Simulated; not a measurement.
# GdCa15S16, r2SCAN: a self-consistent calculation at fixed positions

Program: an electronic-structure code (development build), plane waves with its own PAW datasets. The cell is a crystal's, with a point defect. It was generated, and needn't be a real material.

## Input

Lengths are in Å, energies in eV and positions fractional. Keys for the starting density, mixing and convergence are left out.

```yaml
crystal:
  lattice:
    - [-5.76036776, 5.76036776, 5.76036776]
    - [5.76036776, -5.76036776, 5.76036776]
    - [5.76036776, 5.76036776, -5.76036776]
  atoms:
    - { symbol: Gd, position: [0.0, 0.0, 0.0], spin: 7.0 }
    - { symbol: Ca, position: [0.0, 0.25, 0.75] }
    - { symbol: Ca, position: [0.0, 0.5, 0.5] }
    - { symbol: Ca, position: [0.0, 0.75, 0.25] }
    - { symbol: Ca, position: [0.25, 0.0, 0.75] }
    - { symbol: Ca, position: [0.25, 0.25, 0.5] }
    - { symbol: Ca, position: [0.25, 0.5, 0.25] }
    - { symbol: Ca, position: [0.25, 0.75, 0.0] }
    - { symbol: Ca, position: [0.5, 0.0, 0.5] }
    - { symbol: Ca, position: [0.5, 0.25, 0.25] }
    - { symbol: Ca, position: [0.5, 0.5, 0.0] }
    - { symbol: Ca, position: [0.5, 0.75, 0.75] }
    - { symbol: Ca, position: [0.75, 0.0, 0.25] }
    - { symbol: Ca, position: [0.75, 0.25, 0.0] }
    - { symbol: Ca, position: [0.75, 0.5, 0.75] }
    - { symbol: Ca, position: [0.75, 0.75, 0.5] }
    - { symbol: S, position: [0.5, 0.5, 0.5] }
    - { symbol: S, position: [0.5, 0.75, 0.25] }
    - { symbol: S, position: [0.5, 0.0, 0.0] }
    - { symbol: S, position: [0.5, 0.25, 0.75] }
    - { symbol: S, position: [0.75, 0.5, 0.25] }
    - { symbol: S, position: [0.752004325, 0.752004325, 0.0] }
    - { symbol: S, position: [0.752004325, 0.0, 0.752004325] }
    - { symbol: S, position: [0.75, 0.25, 0.5] }
    - { symbol: S, position: [0.0, 0.5, 0.0] }
    - { symbol: S, position: [0.0, 0.752004325, 0.752004325] }
    - { symbol: S, position: [0.0, 0.0, 0.5] }
    - { symbol: S, position: [0.0, 0.247995675, 0.247995675] }
    - { symbol: S, position: [0.25, 0.5, 0.75] }
    - { symbol: S, position: [0.25, 0.75, 0.5] }
    - { symbol: S, position: [0.247995675, 0.0, 0.247995675] }
    - { symbol: S, position: [0.247995675, 0.247995675, 0.0] }
kpoints:
  mp_grid: { grid: [3, 3, 3], shift: [0.0, 0.0, 0.0] }
magnetization:
  spin_polarized: true
scf:
  occupations: { method: gaussian, width: 0.0647 }
hamiltonian:
  pseudopotentials: { kind: paw }
  xc: r2scan
basis:
  ecutwfc: 500
total_charge: 1
```

## Result

- Free energy: -51250.6971 eV per cell, -1601.5843 eV per atom (its zero depends on the PAW datasets)
- Energy extrapolated to zero smearing: -51250.6971 eV per cell
- Valence electrons: 263
- k-points at the start of the run: 4
- Spin: collinear

Electrons near each atom are the smooth valence density's integral over a sphere (radii in Å: Gd 1.40, Ca 1.40, S 1.32). The spheres may overlap, only waves up to 11 Å⁻¹ are summed, and the values aren't ionic charges. The spin moments are the program's own, from other spheres that don't overlap.

| Atom | Electrons | Spin moment, μB |
|---|---|---|
| Gd 1 | 15.53 | 6.98 |
| Ca 2 | 8.39 | 0.00 |
| Ca 3 | 8.38 | 0.00 |
| Ca 4 | 8.39 | 0.00 |
| Ca 5 | 8.39 | 0.00 |
| Ca 6 | 8.39 | 0.00 |
| Ca 7 | 8.39 | 0.00 |
| Ca 8 | 8.39 | 0.00 |
| Ca 9 | 8.38 | 0.00 |
| Ca 10 | 8.39 | 0.00 |
| Ca 11 | 8.38 | 0.00 |
| Ca 12 | 8.39 | 0.00 |
| Ca 13 | 8.39 | 0.00 |
| Ca 14 | 8.39 | 0.00 |
| Ca 15 | 8.39 | 0.00 |
| Ca 16 | 8.39 | 0.00 |
| S 17 | 5.39 | 0.00 |
| S 18 | 5.39 | 0.00 |
| S 19 | 5.39 | 0.00 |
| S 20 | 5.39 | 0.00 |
| S 21 | 5.39 | 0.00 |
| S 22 | 5.40 | -0.01 |
| S 23 | 5.40 | -0.01 |
| S 24 | 5.39 | 0.00 |
| S 25 | 5.39 | 0.00 |
| S 26 | 5.40 | -0.01 |
| S 27 | 5.39 | 0.00 |
| S 28 | 5.40 | -0.01 |
| S 29 | 5.39 | 0.00 |
| S 30 | 5.39 | 0.00 |
| S 31 | 5.40 | -0.01 |
| S 32 | 5.40 | -0.01 |

Long-wave Fourier components of the smooth valence density, as its integral over the cell times exp(-iG·r), in electrons:

| h k l | d, Å | Re | Im |
|---|---|---|---|
| 0 0 1 | 8.146 | 7.54 | 0.00 |
| 0 1 0 | 8.146 | 7.54 | 0.00 |
| 0 1 -1 | 8.146 | 7.54 | 0.00 |
| 1 0 0 | 8.146 | 7.54 | 0.00 |
| 1 0 -1 | 8.146 | 7.54 | 0.00 |
| 1 -1 0 | 8.146 | 7.54 | 0.00 |
| 1 1 -1 | 5.760 | 6.63 | 0.00 |
| 1 -1 1 | 5.760 | 6.63 | 0.00 |
| 1 -1 -1 | 5.760 | 6.63 | 0.00 |
| 0 1 1 | 4.703 | 6.60 | 0.00 |
| 0 1 -2 | 4.703 | 6.60 | 0.00 |
| 0 2 -1 | 4.703 | 6.60 | 0.00 |
| 1 0 1 | 4.703 | 6.60 | 0.00 |
| 1 0 -2 | 4.703 | 6.60 | 0.00 |

This state isn't known to be the ground state.
